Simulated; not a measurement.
# Co2Sb2, PBE +U: a self-consistent calculation at fixed positions

Program: an electronic-structure code (development build), plane waves with its own PAW datasets. The cell is a known structure type with other elements put in, at an estimated volume. It was generated, and needn't be a real material.

## Input

Lengths are in Å, energies in eV and positions fractional. Keys for the starting density, mixing and convergence are left out.

```yaml
crystal:
  lattice:
    - [5.53977899, 2.7698895, 2.7698895]
    - [2.7698895, 5.53977899, 2.7698895]
    - [2.7698895, 2.7698895, 5.53977899]
  atoms:
    - { symbol: Co, position: [0.0, 0.0, 0.0], spin: 4.0 }
    - { symbol: Co, position: [0.5, 0.5, 0.5], spin: 4.0 }
    - { symbol: Sb, position: [0.25, 0.25, 0.25] }
    - { symbol: Sb, position: [0.75, 0.75, 0.75] }
kpoints:
  mp_grid: { grid: [5, 5, 5], shift: [0.5, 0.5, 0.5] }
magnetization:
  spin_polarized: true
scf:
  occupations: { method: fermi_dirac, width: 0.0248 }
hamiltonian:
  pseudopotentials: { kind: paw }
  xc: pbe
  hubbard:
    projectors: all-electron-ortho-atomic
    sites: [{ species: Co, l: d, u_eff: 4.34 }]
basis:
  ecutwfc: 420
```

## Result

- Free energy: -23215.9995 eV per cell, -5803.9999 eV per atom (its zero depends on the PAW datasets)
- Energy extrapolated to zero smearing: -23215.9981 eV per cell
- Valence electrons: 64
- k-points at the start of the run: 63 (the crystal's symmetry wasn't imposed)
- Spin: collinear
- Total spin moment of the cell: about 3.4 μB

Electrons near each atom are the smooth valence density's integral over a sphere (radii in Å: Co 1.39, Sb 1.40). The spheres may overlap, only waves up to 11 Å⁻¹ are summed, and the values aren't ionic charges. The spin moments are the program's own, from other spheres that don't overlap.

| Atom | Electrons | Spin moment, μB |
|---|---|---|
| Co 1 | 16.28 | 1.88 |
| Co 2 | 16.28 | 1.88 |
| Sb 3 | 13.05 | -0.12 |
| Sb 4 | 13.05 | -0.12 |

Long-wave Fourier components of the smooth valence density, as the integral over the cell of the density times exp(-iG·r), in electrons:

| h k l | d, Å | Re | Im |
|---|---|---|---|
| 2 2 2 | 3.198 | 7.33 | 0.00 |
| 1 0 1 | 3.198 | 7.31 | 0.00 |
| 0 1 1 | 3.198 | 7.31 | 0.00 |
| 1 1 0 | 3.198 | 7.31 | 0.00 |
| 1 1 2 | 2.770 | 40.6 | 0.00 |
| 1 2 1 | 2.770 | 40.6 | 0.00 |
| 2 1 1 | 2.770 | 40.4 | 0.00 |
| 2 3 3 | 1.959 | 30.2 | 0.00 |
| 3 2 3 | 1.959 | 30.3 | 0.00 |
| 3 3 2 | 1.959 | 30.3 | 0.00 |
| 0 1 -1 | 1.959 | 30.3 | 0.00 |
| 1 0 -1 | 1.959 | 30.3 | 0.00 |
| 1 -1 0 | 1.959 | 30.3 | 0.00 |
| 3 4 3 | 1.670 | 7.02 | 0.00 |

This state isn't known to be the ground state.
